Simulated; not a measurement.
# KScSe2, PBE: a self-consistent calculation at fixed positions

Program: an electronic-structure code (development build), plane waves with its own PAW datasets. The cell is a known structure type with other elements put in, then strained and with its atoms displaced. It was generated, and needn't be a real material.

## Input

Lengths are in Å, energies in eV and positions fractional. Keys for the starting density, mixing and convergence are left out.

```yaml
crystal:
  lattice:
    - [3.995456, -0.091496, 0.041553]
    - [-2.076966, 3.392713, -0.040778]
    - [0.131771, -2.275185, 7.390737]
  atoms:
    - { symbol: K, position: [0.050948, 0.053888, 0.012135] }
    - { symbol: Sc, position: [0.500538, 0.019786, 0.478397] }
    - { symbol: Se, position: [0.196412, 0.45899, 0.673329] }
    - { symbol: Se, position: [0.746131, 0.519351, 0.313759] }
kpoints:
  mp_grid: { grid: [5, 6, 3], shift: [0.5, 0.0, 0.0] }
magnetization:
  spin_polarized: false
scf:
  occupations: { method: fermi_dirac }
  lower_state_search: "off"
hamiltonian:
  pseudopotentials: { kind: paw }
  xc: pbe
basis:
  ecutwfc: 420
```

## Result

- Free energy: -14617.5983 eV per cell, -3654.3996 eV per atom (its zero depends on the PAW datasets)
- Energy extrapolated to zero smearing: -14617.5983 eV per cell
- Valence electrons: 52
- k-points at the start of the run: 46
- Spin: not polarised

Electrons near each atom are the smooth valence density's integral over a sphere (radii in Å: K 1.40, Sc 1.40, Se 1.40). The spheres may overlap, only waves up to 11 Å⁻¹ are summed, and the values aren't ionic charges.

| Atom | Electrons |
|---|---|
| K 1 | 7.88 |
| Sc 2 | 9.74 |
| Se 3 | 15.14 |
| Se 4 | 15.29 |

Long-wave Fourier components of the smooth valence density, as its integral over the cell times exp(-iG·r), in electrons:

| h k l | d, Å | Re | Im |
|---|---|---|---|
| 0 0 1 | 7.376 | -14.6 | -2.39 |
| 0 0 2 | 3.688 | -2.81 | -0.22 |
| 1 -1 0 | 3.444 | -0.52 | -0.68 |
| 1 -1 1 | 3.360 | -9.14 | -1.86 |
| 1 0 0 | 3.327 | 2.01 | -1.03 |
| 0 1 -1 | 3.312 | 4.58 | 0.47 |
| 1 0 -1 | 3.204 | -9.94 | -5.30 |
| 0 1 0 | 3.191 | -10.7 | -4.16 |
| 1 -1 -1 | 2.926 | 30.3 | 1.76 |
| 1 0 1 | 2.887 | 27.8 | 2.79 |
| 0 1 -2 | 2.876 | 26.7 | -3.43 |
| 1 -1 2 | 2.778 | 14.5 | 0.13 |
| 1 0 -2 | 2.661 | 12.2 | 2.11 |
| 0 1 1 | 2.654 | 10.2 | -0.54 |

This state isn't known to be the ground state.
